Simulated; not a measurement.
# Ba2Zn2S2B2, HSE06: a self-consistent calculation at fixed positions

Program: an electronic-structure code (development build), plane waves with its own PAW datasets. The cell is a known structure type with other elements put in, at an estimated volume. It was generated, and needn't be a real material.

## Input

Lengths are in Å, energies in eV and positions fractional. Keys for the starting density, mixing and convergence are left out.

```yaml
crystal:
  lattice:
    - [3.993822, 0.0, 0.0]
    - [1.996911, -6.478834, 0.0]
    - [0.0, 0.0, -6.16679]
  atoms:
    - { symbol: Ba, position: [0.39205, 0.2159, 0.75] }
    - { symbol: Ba, position: [0.60795, 0.7841, 0.25] }
    - { symbol: Zn, position: [0.09778, 0.80444, 0.75] }
    - { symbol: Zn, position: [0.90222, 0.19556, 0.25] }
    - { symbol: S, position: [0.69394, 0.61212, 0.75] }
    - { symbol: S, position: [0.30606, 0.38788, 0.25] }
    - { symbol: B, position: [0.0, 0.0, 0.0] }
    - { symbol: B, position: [0.0, 0.0, 0.5] }
kpoints:
  mp_grid: { grid: [3, 2, 2], shift: [0, 0, 0] }
magnetization:
  spin_polarized: false
scf:
  occupations: { method: cold, width: 0.1355 }
hamiltonian:
  pseudopotentials: { kind: paw }
  xc: hse06
basis:
  ecutwfc: 420
```

## Result

The hybrid ran on the mesh above. Its free energy and density were then corrected to a 5×3×3 mesh, by adding the change that a PBE run showed between the two meshes.

- Free energy: -20663.6055 eV per cell, -2582.9507 eV per atom (its zero depends on the PAW datasets)
- Valence electrons: 62
- k-points at the start of the run: 8
- Spin: not polarised

Electrons near each atom are the smooth valence density's integral over a sphere (radii in Å: Ba 1.40, Zn 1.40, S 1.32, B 1.15). The spheres may overlap, only waves up to 11 Å⁻¹ are summed, and the values aren't ionic charges.

| Atom | Electrons |
|---|---|
| Ba 1 | 7.43 |
| Ba 2 | 7.43 |
| Zn 3 | 11.85 |
| Zn 4 | 11.85 |
| S 5 | 5.36 |
| S 6 | 5.36 |
| B 7 | 2.65 |
| B 8 | 2.65 |

Long-wave Fourier components of the smooth valence density, as its integral over the cell times exp(-iG·r), in electrons:

| h k l | d, Å | Re | Im |
|---|---|---|---|
| 0 1 0 | 6.479 | 7.88 | 0.00 |
| 0 1 1 | 4.467 | -12.9 | 0.00 |
| 0 1 -1 | 4.467 | 12.9 | 0.00 |
| 1 0 0 | 3.817 | 9.02 | 0.00 |
| 1 1 0 | 3.817 | 9.00 | 0.00 |
| 1 0 1 | 3.245 | 9.32 | 0.00 |
| 1 0 -1 | 3.245 | -9.32 | 0.00 |
| 1 1 1 | 3.245 | -9.29 | 0.00 |
| 1 1 -1 | 3.245 | 9.29 | 0.00 |
| 0 2 0 | 3.239 | -16.7 | 0.00 |
| 0 0 2 | 3.083 | -26.6 | 0.00 |
| 1 2 0 | 2.932 | 5.64 | 0.00 |
| 1 -1 0 | 2.932 | 5.70 | 0.00 |
| 0 2 1 | 2.868 | -3.22 | 0.00 |

This state isn't known to be the ground state.
